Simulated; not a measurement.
# Nd2As2, PBE +U: a self-consistent calculation at fixed positions

Program: an electronic-structure code (development build), plane waves with its own PAW datasets. The cell is a known structure type with other elements put in, at an estimated volume. It was generated, and needn't be a real material.

## Input

Lengths are in Å, energies in eV and positions fractional. Keys for the starting density, mixing and convergence are left out.

```yaml
crystal:
  lattice:
    - [2.9283138, 2.9283138, 0.0]
    - [-2.9283138, 2.9283138, 0.0]
    - [0.0, 0.0, 5.85662759]
  atoms:
    - { symbol: Nd, position: [0.0, 0.0, 0.0], spin: 3.0 }
    - { symbol: Nd, position: [0.5, 0.5, 0.5], spin: -3.0 }
    - { symbol: As, position: [0.0, 0.0, 0.5] }
    - { symbol: As, position: [0.5, 0.5, 0.0] }
kpoints:
  mp_grid: { grid: [4, 4, 3], shift: [0.0, 0.0, 0.5] }
magnetization:
  spin_polarized: true
scf:
  occupations: { method: fermi_dirac, width: 0.0204 }
hamiltonian:
  pseudopotentials: { kind: paw }
  xc: pbe
  hubbard:
    projectors: all-electron-ortho-atomic
    sites: [{ species: Nd, l: f, u_eff: 6.05 }]
basis:
  ecutwfc: 420
```

## Result

- Free energy: -24378.6451 eV per cell, -6094.6613 eV per atom (its zero depends on the PAW datasets)
- Energy extrapolated to zero smearing: -24378.6443 eV per cell
- Valence electrons: 58
- k-points at the start of the run: 26 (the crystal's symmetry wasn't imposed)
- Spin: collinear
- Total spin moment of the cell: about 0.0 μB

Electrons near each atom are the smooth valence density's integral over a sphere (radii in Å: Nd 1.40, As 1.40). The spheres may overlap, only waves up to 11 Å⁻¹ are summed, and the values aren't ionic charges. The spin moments are the program's own, from other spheres that don't overlap.

| Atom | Electrons | Spin moment, μB |
|---|---|---|
| Nd 1 | 11.52 | 3.00 |
| Nd 2 | 11.52 | -3.00 |
| As 3 | 14.28 | 0.03 |
| As 4 | 14.28 | -0.03 |

Long-wave Fourier components of the smooth valence density, as its integral over the cell times exp(-iG·r), in electrons:

| h k l | d, Å | Re | Im |
|---|---|---|---|
| 0 1 1 | 3.381 | -6.93 | 0.00 |
| 0 1 -1 | 3.381 | -6.92 | 0.00 |
| 1 0 1 | 3.381 | -6.92 | 0.00 |
| 1 0 -1 | 3.381 | -6.93 | 0.00 |
| 1 1 0 | 2.928 | 32.5 | 0.00 |
| 1 -1 0 | 2.928 | 32.5 | 0.00 |
| 0 0 2 | 2.928 | 32.5 | 0.00 |
| 0 2 0 | 2.071 | 21.5 | 0.00 |
| 2 0 0 | 2.071 | 21.5 | 0.00 |
| 1 1 2 | 2.071 | 21.5 | 0.00 |
| 1 1 -2 | 2.071 | 21.5 | 0.00 |
| 1 -1 2 | 2.071 | 21.5 | 0.00 |
| 1 -1 -2 | 2.071 | 21.5 | 0.00 |
| 1 2 1 | 1.766 | -8.02 | 0.00 |

This state isn't known to be the ground state. An open f shell has many self-consistent states, and a run often ends in a higher one.
